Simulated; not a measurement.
# S2O8Cd2, BLYP: a self-consistent calculation at fixed positions

Program: an electronic-structure code (development build), plane waves with its own PAW datasets. The cell is a known structure type with other elements put in, at an estimated volume, with no exact symmetry. It was generated, and needn't be a real material.

## Input

Lengths are in Å, energies in eV and positions fractional. Keys for the starting density, mixing and convergence are left out.

```yaml
crystal:
  lattice:
    - [2.86195103, 4.33872264, -0.01777223]
    - [2.81374069, -4.30716303, 0.0212408]
    - [-0.00450924, 0.03320447, -7.38174637]
  atoms:
    - { symbol: S, position: [0.374629, 0.660645, 0.746787] }
    - { symbol: S, position: [0.671353, 0.341893, 0.250838] }
    - { symbol: O, position: [0.274284, 0.757828, 0.942681] }
    - { symbol: O, position: [0.740581, 0.235209, 0.446926] }
    - { symbol: O, position: [0.73673, 0.233801, 0.05812] }
    - { symbol: O, position: [0.265022, 0.756394, 0.547253] }
    - { symbol: Cd, position: [0.005422, 0.999035, 0.000349] }
    - { symbol: Cd, position: [0.001043, 0.984643, 0.494738] }
    - { symbol: O, position: [0.720816, 0.777312, 0.746199] }
    - { symbol: O, position: [0.288209, 0.208715, 0.254032] }
    - { symbol: O, position: [0.787651, 0.739184, 0.251974] }
    - { symbol: O, position: [0.218165, 0.296867, 0.755906] }
kpoints:
  mp_grid: { grid: [4, 4, 3], shift: [0.0, 0.0, 0.5] }
magnetization:
  spin_polarized: false
scf:
  occupations: { method: fermi_dirac }
  lower_state_search: "off"
hamiltonian:
  pseudopotentials: { kind: paw }
  xc: blyp
basis:
  ecutwfc: 420
```

## Result

- Free energy: -22898.3142 eV per cell, -1908.1928 eV per atom (its zero depends on the PAW datasets)
- Energy extrapolated to zero smearing: -22898.3138 eV per cell
- Valence electrons: 100
- k-points at the start of the run: 26
- Spin: not polarised

Electrons near each atom are the smooth valence density's integral over a sphere (radii in Å: S 1.32, O 0.95, Cd 1.40). The spheres may overlap, only waves up to 11 Å⁻¹ are summed, and the values aren't ionic charges.

| Atom | Electrons |
|---|---|
| S 1 | 6.80 |
| S 2 | 6.57 |
| O 3 | 5.64 |
| O 4 | 5.64 |
| O 5 | 5.69 |
| O 6 | 5.60 |
| Cd 7 | 18.60 |
| Cd 8 | 18.66 |
| O 9 | 5.68 |
| O 10 | 5.55 |
| O 11 | 5.53 |
| O 12 | 5.62 |

Long-wave Fourier components of the smooth valence density, as the integral over the cell of the density times exp(-iG·r), in electrons:

| h k l | d, Å | Re | Im |
|---|---|---|---|
| 0 0 1 | 7.381 | -0.45 | -0.89 |
| 1 0 0 | 4.769 | 26.5 | -0.09 |
| 0 1 0 | 4.720 | 30.7 | 2.11 |
| 1 -1 0 | 4.323 | 27.7 | -0.64 |
| 1 0 1 | 4.013 | 11.6 | -1.89 |
| 1 0 -1 | 3.999 | -12.1 | 0.74 |
| 0 1 -1 | 3.988 | 12.2 | 0.55 |
| 0 1 1 | 3.966 | -11.9 | -3.99 |
| 1 -1 1 | 3.745 | -13.6 | 1.50 |
| 1 -1 -1 | 3.716 | 13.8 | 0.86 |
| 0 0 2 | 3.691 | 19.7 | 1.61 |
| 1 0 2 | 2.924 | 28.8 | -0.32 |
| 0 1 -2 | 2.916 | 29.2 | 0.59 |
| 1 0 -2 | 2.913 | 26.3 | -1.91 |

This state isn't known to be the ground state.
